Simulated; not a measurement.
# Ga4N6Na2, r2SCAN: a self-consistent calculation at fixed positions

Program: an electronic-structure code (development build), plane waves with its own PAW datasets. The cell is a known structure type with other elements put in, then strained and with its atoms displaced. It was generated, and needn't be a real material.

## Input

Lengths are in Å, energies in eV and positions fractional. Keys for the starting density, mixing and convergence are left out.

```yaml
crystal:
  lattice:
    - [4.689118, 2.799654, -0.025408]
    - [4.72787, -2.866338, -0.034906]
    - [0.031075, -0.00842, -4.781937]
  atoms:
    - { symbol: Ga, position: [0.991613, 0.352803, 0.006486] }
    - { symbol: Ga, position: [0.97276, 0.657277, 0.510186] }
    - { symbol: Ga, position: [0.657559, 0.986653, 0.987617] }
    - { symbol: Ga, position: [0.34542, 0.001154, 0.517349] }
    - { symbol: "N", position: [0.102306, 0.366215, 0.617259] }
    - { symbol: "N", position: [0.883912, 0.682206, 0.139209] }
    - { symbol: "N", position: [0.635286, 0.946746, 0.603128] }
    - { symbol: "N", position: [0.383565, 0.106276, 0.144934] }
    - { symbol: "N", position: [0.212501, 0.793284, 0.536315] }
    - { symbol: "N", position: [0.808387, 0.190114, 0.984038] }
    - { symbol: Na, position: [0.3349, 0.645244, 0.030259] }
    - { symbol: Na, position: [0.655314, 0.352266, 0.513869] }
kpoints:
  mp_grid: { grid: [4, 4, 4], shift: [0.0, 0.0, 0.5] }
magnetization:
  spin_polarized: false
scf:
  occupations: { method: fermi_dirac }
  lower_state_search: "off"
hamiltonian:
  pseudopotentials: { kind: paw }
  xc: r2scan
basis:
  ecutwfc: 500
```

## Result

- Free energy: -20434.7708 eV per cell, -1702.8976 eV per atom (its zero depends on the PAW datasets)
- Energy extrapolated to zero smearing: -20434.6250 eV per cell
- Valence electrons: 100
- k-points at the start of the run: 32
- Spin: not polarised

Electrons near each atom are the smooth valence density's integral over a sphere (radii in Å: Ga 1.40, N 1.02, Na 1.40). The spheres may overlap, only waves up to 11 Å⁻¹ are summed, and the values aren't ionic charges.

| Atom | Electrons |
|---|---|
| Ga 1 | 13.92 |
| Ga 2 | 14.80 |
| Ga 3 | 15.31 |
| Ga 4 | 14.98 |
| N 5 | 5.36 |
| N 6 | 5.28 |
| N 7 | 5.41 |
| N 8 | 5.27 |
| N 9 | 5.14 |
| N 10 | 5.21 |
| Na 11 | 8.43 |
| Na 12 | 8.47 |

Long-wave Fourier components of the smooth valence density, as its integral over the cell times exp(-iG·r), in electrons:

| h k l | d, Å | Re | Im |
|---|---|---|---|
| 0 1 0 | 4.885 | 5.63 | 0.76 |
| 1 0 0 | 4.825 | 4.58 | 2.77 |
| 0 0 1 | 4.782 | -1.27 | 1.73 |
| 1 1 0 | 4.708 | -18.7 | 1.87 |
| 0 1 1 | 3.433 | 1.90 | -7.26 |
| 1 0 1 | 3.403 | -0.23 | 10.2 |
| 0 1 -1 | 3.401 | -2.53 | -10.8 |
| 1 0 -1 | 3.390 | 2.33 | 9.26 |
| 1 1 1 | 3.377 | 1.58 | 2.15 |
| 1 1 -1 | 3.333 | 1.43 | 1.21 |
| 1 -1 0 | 2.833 | -29.4 | -0.39 |
| 1 2 0 | 2.762 | -26.2 | 0.69 |
| 2 1 0 | 2.729 | -24.2 | -3.39 |
| 0 2 0 | 2.442 | 3.50 | 0.79 |

This state isn't known to be the ground state.
